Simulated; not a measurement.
# Co4Ho12, PBE: a self-consistent calculation at fixed positions

Program: an electronic-structure code (development build), plane waves with its own PAW datasets. The cell is strained, with displaced atoms. It was generated, and needn't be a real material.

## Input

Lengths are in Å, energies in eV and positions fractional. Keys for the starting density, mixing and convergence are left out.

```yaml
crystal:
  lattice:
    - [6.933114, 0.003517, 0.171739]
    - [0.004723, 9.169598, -0.00437]
    - [0.154193, -0.002922, 6.100099]
  atoms:
    - { symbol: Co, position: [0.390704, 0.246886, 0.938456] }
    - { symbol: Co, position: [0.110482, 0.748575, 0.440089] }
    - { symbol: Co, position: [0.894628, 0.248224, 0.562566] }
    - { symbol: Co, position: [0.601273, 0.757464, 0.070905] }
    - { symbol: Ho, position: [0.178378, 0.067921, 0.679571] }
    - { symbol: Ho, position: [0.320771, 0.934705, 0.177411] }
    - { symbol: Ho, position: [0.683021, 0.438298, 0.8183] }
    - { symbol: Ho, position: [0.815709, 0.565207, 0.31924] }
    - { symbol: Ho, position: [0.819907, 0.933906, 0.321473] }
    - { symbol: Ho, position: [0.689392, 0.069054, 0.818593] }
    - { symbol: Ho, position: [0.311231, 0.564518, 0.182528] }
    - { symbol: Ho, position: [0.181466, 0.437846, 0.680828] }
    - { symbol: Ho, position: [0.034087, 0.254154, 0.139596] }
    - { symbol: Ho, position: [0.471347, 0.749315, 0.635937] }
    - { symbol: Ho, position: [0.530684, 0.251833, 0.355677] }
    - { symbol: Ho, position: [0.972016, 0.745072, 0.860751] }
kpoints:
  mp_grid: { grid: [3, 2, 3], shift: [0.0, 0.5, 0.5] }
magnetization:
  spin_polarized: false
scf:
  occupations: { method: fermi_dirac }
  lower_state_search: "off"
hamiltonian:
  pseudopotentials: { kind: paw }
  xc: pbe
basis:
  ecutwfc: 420
```

## Result

- Free energy: -156309.8081 eV per cell, -9769.3630 eV per atom (its zero depends on the PAW datasets)
- Energy extrapolated to zero smearing: -156305.8600 eV per cell
- Valence electrons: 320
- k-points at the start of the run: 9
- Spin: not polarised

Electrons near each atom are the smooth valence density's integral over a sphere (radii in Å: Co 1.39, Ho 1.40). The spheres may overlap, only waves up to 11 Å⁻¹ are summed, and the values aren't ionic charges.

| Atom | Electrons |
|---|---|
| Co 1 | 16.68 |
| Co 2 | 16.70 |
| Co 3 | 16.71 |
| Co 4 | 16.68 |
| Ho 5 | 19.06 |
| Ho 6 | 19.09 |
| Ho 7 | 19.05 |
| Ho 8 | 19.05 |
| Ho 9 | 19.05 |
| Ho 10 | 19.08 |
| Ho 11 | 19.08 |
| Ho 12 | 19.05 |
| Ho 13 | 19.06 |
| Ho 14 | 18.99 |
| Ho 15 | 18.99 |
| Ho 16 | 19.04 |

Long-wave Fourier components of the smooth valence density, as its integral over the cell times exp(-iG·r), in electrons:

| h k l | d, Å | Re | Im |
|---|---|---|---|
| 0 1 0 | 9.170 | -1.05 | 0.02 |
| 1 0 0 | 6.927 | 1.39 | -1.08 |
| 0 0 1 | 6.094 | -0.61 | -1.04 |
| 1 1 0 | 5.530 | -0.78 | -0.04 |
| 1 -1 0 | 5.524 | -1.46 | 1.95 |
| 0 1 -1 | 5.078 | -20.0 | -0.93 |
| 0 1 1 | 5.073 | 21.1 | -1.42 |
| 1 0 1 | 4.693 | -24.7 | 1.33 |
| 0 2 0 | 4.585 | -34.9 | -1.38 |
| 1 0 -1 | 4.466 | -23.3 | -3.58 |
| 1 -1 1 | 4.178 | 19.3 | -0.71 |
| 1 1 1 | 4.178 | -22.8 | 2.47 |
| 1 1 -1 | 4.017 | -23.1 | -1.53 |
| 1 -1 -1 | 4.013 | 18.4 | -1.45 |

This state isn't known to be the ground state.
